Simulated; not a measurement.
# Rb2Te2GeAu, r2SCAN: a self-consistent calculation at fixed positions

Program: an electronic-structure code (development build), plane waves with its own PAW datasets. The cell is a crystal's, with a point defect. It was generated, and needn't be a real material.

## Input

Lengths are in Å, energies in eV and positions fractional. Keys for the starting density, mixing and convergence are left out.

```yaml
crystal:
  lattice:
    - [4.619331, 0.10458, 0.017446]
    - [-2.219096, 3.914036, -0.089494]
    - [0.038672, -0.206732, 10.379087]
  atoms:
    - { symbol: Rb, position: [0.961471, 0.033351, 0.988739] }
    - { symbol: Rb, position: [0.043649, 0.024409, 0.503991] }
    - { symbol: Te, position: [0.341073, 0.707434, 0.746969] }
    - { symbol: Te, position: [0.678534, 0.311342, 0.255511] }
    - { symbol: Ge, position: [0.345598, 0.636668, 0.256959] }
    - { symbol: Au, position: [0.649116, 0.353942, 0.763079] }
kpoints:
  mp_grid: { grid: [5, 5, 2], shift: [0.0, 0.0, 0.0] }
magnetization:
  spin_polarized: false
scf:
  occupations: { method: fermi_dirac }
  lower_state_search: "off"
hamiltonian:
  pseudopotentials: { kind: paw }
  xc: r2scan
basis:
  ecutwfc: 500
```

## Result

- Free energy: -38014.5221 eV per cell, -6335.7537 eV per atom (its zero depends on the PAW datasets)
- Energy extrapolated to zero smearing: -38014.4904 eV per cell
- Valence electrons: 83
- k-points at the start of the run: 26
- Spin: not polarised

Electrons near each atom are the smooth valence density's integral over a sphere (radii in Å: Rb 1.40, Te 1.40, Ge 1.40, Au 1.40). The spheres may overlap, only waves up to 11 Å⁻¹ are summed, and the values aren't ionic charges.

| Atom | Electrons |
|---|---|
| Rb 1 | 7.49 |
| Rb 2 | 7.49 |
| Te 3 | 14.27 |
| Te 4 | 14.24 |
| Ge 5 | 12.91 |
| Au 6 | 17.98 |

Long-wave Fourier components of the smooth valence density, as its integral over the cell times exp(-iG·r), in electrons:

| h k l | d, Å | Re | Im |
|---|---|---|---|
| 0 0 1 | 10.372 | 0.07 | 5.47 |
| 0 0 2 | 5.186 | -40.9 | 4.70 |
| 1 0 0 | 4.070 | -15.4 | 2.85 |
| 0 1 0 | 3.961 | -12.5 | -4.43 |
| 1 -1 0 | 3.911 | -11.8 | -1.07 |
| 1 0 -1 | 3.805 | 0.59 | 6.68 |
| 1 0 1 | 3.772 | -0.78 | 1.09 |
| 0 1 -1 | 3.751 | 1.58 | -1.89 |
| 1 -1 1 | 3.693 | 6.73 | 0.95 |
| 0 1 1 | 3.651 | -1.95 | -0.90 |
| 1 -1 -1 | 3.627 | -7.25 | 1.98 |
| 0 0 3 | 3.458 | -0.29 | -1.16 |
| 1 0 -2 | 3.222 | 33.4 | -1.02 |
| 0 1 -2 | 3.211 | 27.1 | 1.77 |

This state isn't known to be the ground state.
